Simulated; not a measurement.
# O3PrCo, PBE with spin-orbit coupling: a self-consistent calculation at fixed positions

Program: an electronic-structure code (development build), plane waves with its own PAW datasets. The cell is a known structure type with other elements put in, at an estimated volume. It was generated, and needn't be a real material.

## Input

Lengths are in Å, energies in eV and positions fractional. Keys for the starting density, mixing and convergence are left out.

```yaml
crystal:
  lattice:
    - [3.880748, 0.0, 0.0]
    - [0.0, 3.880748, 0.0]
    - [0.0, 0.0, 3.880748]
  atoms:
    - { symbol: O, position: [0.5, 0.5, 0.0] }
    - { symbol: O, position: [0.0, 0.5, 0.5] }
    - { symbol: O, position: [0.5, 0.0, 0.5] }
    - { symbol: Pr, position: [0.0, 0.0, 0.0], spin: 2, spin_axis: [0.30246, 0.55352, -0.77598] }
    - { symbol: Co, position: [0.5, 0.5, 0.5], spin: 3, spin_axis: [0.30246, 0.55352, -0.77598] }
kpoints:
  mp_grid: { grid: [5, 5, 5], shift: [0.0, 0.0, 0.0] }
magnetization:
  noncollinear: true
  spin_orbit: true
scf:
  occupations: { method: fermi_dirac, width: 0.0846 }
hamiltonian:
  pseudopotentials: { kind: paw_fr }
  xc: pbe
basis:
  ecutwfc: 420
```

## Result

- Free energy: -13772.8572 eV per cell, -2754.5714 eV per atom (its zero depends on the PAW datasets)
- Energy extrapolated to zero smearing: -13772.7520 eV per cell
- Valence electrons: 48
- k-points at the start of the run: 63
- Spin: spinor wavefunctions
- Total spin moment of the cell: about (-0.5, -0.5, -0.1) μB

Electrons near each atom are the smooth valence density's integral over a sphere (radii in Å: O 0.95, Pr 1.40, Co 1.39). The spheres may overlap, only waves up to 11 Å⁻¹ are summed, and the values aren't ionic charges. The spin moments are the program's own, under a smooth weight round each atom that overlaps its neighbours', so an atom can show some of a neighbour's spin and they needn't add up to the total.

| Atom | Electrons | Spin moment (x, y, z), μB |
|---|---|---|
| O 1 | 5.65 | 0.07, 0.08, 0.02 |
| O 2 | 5.65 | 0.07, 0.07, 0.02 |
| O 3 | 5.65 | 0.07, 0.07, 0.02 |
| Pr 4 | 10.23 | -1.19, -1.21, -0.28 |
| Co 5 | 17.63 | 0.68, 0.69, 0.16 |

Long-wave Fourier components of the smooth valence density, as the integral over the cell of the density times exp(-iG·r), in electrons:

| h k l | d, Å | Re | Im |
|---|---|---|---|
| 0 0 1 | 3.881 | -11.4 | 0.00 |
| 0 1 0 | 3.881 | -11.4 | 0.00 |
| 1 0 0 | 3.881 | -11.4 | 0.00 |
| 0 1 1 | 2.744 | 12.5 | 0.00 |
| 0 1 -1 | 2.744 | 12.5 | 0.00 |
| 1 0 1 | 2.744 | 12.5 | 0.00 |
| 1 0 -1 | 2.744 | 12.5 | 0.00 |
| 1 1 0 | 2.744 | 12.5 | 0.00 |
| 1 -1 0 | 2.744 | 12.5 | 0.00 |
| 1 1 1 | 2.241 | 3.30 | 0.00 |
| 1 1 -1 | 2.241 | 3.30 | 0.00 |
| 1 -1 1 | 2.241 | 3.30 | 0.00 |
| 1 -1 -1 | 2.241 | 3.30 | 0.00 |
| 0 0 2 | 1.940 | 20.1 | 0.00 |

This state isn't known to be the ground state. An open f shell has many self-consistent states, and a run often ends in a higher one.
